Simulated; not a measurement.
# LuB2, LDA: a self-consistent calculation at fixed positions

Program: an electronic-structure code (development build), plane waves with its own PAW datasets. The cell is a known structure type with other elements put in, at an estimated volume. It was generated, and needn't be a real material.

## Input

Lengths are in Å, energies in eV and positions fractional. Keys for the starting density, mixing and convergence are left out.

```yaml
crystal:
  lattice:
    - [3.337652, 0.0, 0.0]
    - [-1.668826, 2.890496, 0.0]
    - [0.0, 0.0, 3.604664]
  atoms:
    - { symbol: Lu, position: [0.0, 0.0, 0.0] }
    - { symbol: B, position: [0.3333, 0.6667, 0.5] }
    - { symbol: B, position: [0.6666, 0.3333, 0.5] }
kpoints:
  mp_grid: { grid: [6, 6, 5], shift: [0.0, 0.0, 0.0] }
magnetization:
  spin_polarized: false
scf:
  occupations: { method: fermi_dirac }
  lower_state_search: "off"
hamiltonian:
  pseudopotentials: { kind: paw }
  xc: lda
basis:
  ecutwfc: 420
```

## Result

- Free energy: -14794.6395 eV per cell, -4931.5465 eV per atom (its zero depends on the PAW datasets)
- Energy extrapolated to zero smearing: -14794.6163 eV per cell
- Valence electrons: 31
- k-points at the start of the run: 39
- Spin: not polarised

Electrons near each atom are the smooth valence density's integral over a sphere (radii in Å: Lu 1.40, B 1.15). The spheres may overlap, only waves up to 11 Å⁻¹ are summed, and the values aren't ionic charges.

| Atom | Electrons |
|---|---|
| Lu 1 | 23.19 |
| B 2 | 2.92 |
| B 3 | 2.92 |

Long-wave Fourier components of the smooth valence density, as its integral over the cell times exp(-iG·r), in electrons:

| h k l | d, Å | Re | Im |
|---|---|---|---|
| 0 0 1 | 3.605 | 15.5 | 0.00 |
| 0 1 0 | 2.890 | 15.5 | 0.00 |
| 1 0 0 | 2.890 | 15.5 | 0.00 |
| 1 -1 0 | 2.890 | 15.5 | 0.00 |
| 0 1 1 | 2.255 | 14.8 | 0.00 |
| 0 1 -1 | 2.255 | 14.8 | 0.00 |
| 1 0 1 | 2.255 | 14.8 | 0.00 |
| 1 0 -1 | 2.255 | 14.8 | 0.00 |
| 1 -1 1 | 2.255 | 14.8 | 0.00 |
| 1 -1 -1 | 2.255 | 14.8 | 0.00 |
| 0 0 2 | 1.802 | 11.6 | 0.00 |
| 1 1 0 | 1.669 | 10.3 | 0.00 |
| 1 -2 0 | 1.669 | 10.3 | 0.00 |
| 2 -1 0 | 1.669 | 10.3 | 0.00 |

This state isn't known to be the ground state.
